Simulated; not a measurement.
# Ru2Si2Cs, PBE: a self-consistent calculation at fixed positions

Program: an electronic-structure code (development build), plane waves with its own PAW datasets. The cell is a known structure type with other elements put in, then strained and with its atoms displaced. It was generated, and needn't be a real material.

## Input

Lengths are in Å, energies in eV and positions fractional. Keys for the starting density, mixing and convergence are left out.

```yaml
crystal:
  lattice:
    - [-0.000676, 4.380082, -0.003252]
    - [4.429876, -0.000676, -0.022389]
    - [2.241254, 2.193574, -5.3835]
  atoms:
    - { symbol: Ru, position: [0.793833, 0.296679, 0.456947] }
    - { symbol: Ru, position: [0.222708, 0.776773, 0.481943] }
    - { symbol: Si, position: [0.357931, 0.35843, 0.19757] }
    - { symbol: Si, position: [0.606579, 0.591981, 0.785305] }
    - { symbol: Cs, position: [0.989993, 0.985206, 0.022092] }
kpoints:
  mp_grid: { grid: [5, 5, 4], shift: [0.0, 0.0, 0.0] }
magnetization:
  spin_polarized: false
scf:
  occupations: { method: fermi_dirac }
  lower_state_search: "off"
hamiltonian:
  pseudopotentials: { kind: paw }
  xc: pbe
basis:
  ecutwfc: 420
```

## Result

- Free energy: -18696.5303 eV per cell, -3739.3061 eV per atom (its zero depends on the PAW datasets)
- Energy extrapolated to zero smearing: -18696.4499 eV per cell
- Valence electrons: 49
- k-points at the start of the run: 51
- Spin: not polarised

Electrons near each atom are the smooth valence density's integral over a sphere (radii in Å: Ru 1.40, Si 1.40, Cs 1.40). The spheres may overlap, only waves up to 11 Å⁻¹ are summed, and the values aren't ionic charges.

| Atom | Electrons |
|---|---|
| Ru 1 | 14.93 |
| Ru 2 | 14.90 |
| Si 3 | 3.63 |
| Si 4 | 3.32 |
| Cs 5 | 6.79 |

Long-wave Fourier components of the smooth valence density, as its integral over the cell times exp(-iG·r), in electrons:

| h k l | d, Å | Re | Im |
|---|---|---|---|
| 0 0 1 | 5.370 | -18.9 | -5.94 |
| 0 1 1 | 4.110 | 1.08 | -0.90 |
| 0 1 0 | 4.081 | 0.41 | 0.30 |
| 1 0 1 | 4.058 | -2.10 | -1.40 |
| 1 0 0 | 4.054 | 7.36 | -0.32 |
| 1 -1 0 | 3.115 | -13.8 | -3.71 |
| 1 1 1 | 3.114 | -14.1 | 2.64 |
| 0 1 2 | 2.798 | 4.65 | -0.01 |
| 1 0 2 | 2.774 | 3.96 | 0.01 |
| 0 1 -1 | 2.771 | 5.43 | -0.41 |
| 1 0 -1 | 2.770 | -1.96 | 1.80 |
| 1 1 2 | 2.704 | 20.1 | 1.72 |
| 1 -1 -1 | 2.702 | 19.5 | -0.03 |
| 1 -1 1 | 2.688 | 18.8 | 5.88 |

This state isn't known to be the ground state.
